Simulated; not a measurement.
# Fe, revPBE: a self-consistent calculation at fixed positions

Program: an electronic-structure code (development build), plane waves with its own PAW datasets. The cell is a known structure type with other elements put in, at an estimated volume. It was generated, and needn't be a real material.

## Input

Lengths are in Å, energies in eV and positions fractional. Keys for the starting density, mixing and convergence are left out.

```yaml
crystal:
  lattice:
    - [-1.76314, 1.76314, 1.897117]
    - [1.76314, -1.76314, 1.897117]
    - [1.76314, 1.76314, -1.897117]
  atoms:
    - { symbol: Fe, position: [0.0, 0.0, 0.0] }
kpoints:
  mp_grid: { grid: [7, 7, 7], shift: [0.0, 0.0, 0.0] }
magnetization:
  spin_polarized: false
scf:
  occupations: { method: fermi_dirac }
  lower_state_search: "off"
hamiltonian:
  pseudopotentials: { kind: paw }
  xc: revpbe
basis:
  ecutwfc: 420
```

## Result

- Free energy: -4480.8298 eV per cell, -4480.8298 eV per atom (its zero depends on the PAW datasets)
- Energy extrapolated to zero smearing: -4480.7086 eV per cell
- Valence electrons: 16
- k-points at the start of the run: 40
- Spin: not polarised

Electrons near each atom are the smooth valence density's integral over a sphere (radii in Å: Fe 1.40). The spheres may overlap, only waves up to 11 Å⁻¹ are summed, and the values aren't ionic charges.

| Atom | Electrons |
|---|---|
| Fe 1 | 14.82 |

Long-wave Fourier components of the smooth valence density, as its integral over the cell times exp(-iG·r), in electrons:

| h k l | d, Å | Re | Im |
|---|---|---|---|
| 0 1 0 | 2.583 | 10.3 | 0.00 |
| 0 1 -1 | 2.583 | 10.3 | 0.00 |
| 1 0 0 | 2.583 | 10.3 | 0.00 |
| 1 0 -1 | 2.583 | 10.3 | 0.00 |
| 0 0 1 | 2.494 | 10.1 | 0.00 |
| 1 -1 0 | 2.494 | 10.1 | 0.00 |
| 1 1 -1 | 1.897 | 8.02 | 0.00 |
| 1 -1 1 | 1.763 | 7.43 | 0.00 |
| 1 -1 -1 | 1.763 | 7.43 | 0.00 |
| 0 2 -1 | 1.510 | 6.10 | 0.00 |
| 1 1 0 | 1.510 | 6.10 | 0.00 |
| 1 1 -2 | 1.510 | 6.10 | 0.00 |
| 2 0 -1 | 1.510 | 6.10 | 0.00 |
| 0 1 -2 | 1.456 | 5.77 | 0.00 |

This state isn't known to be the ground state.
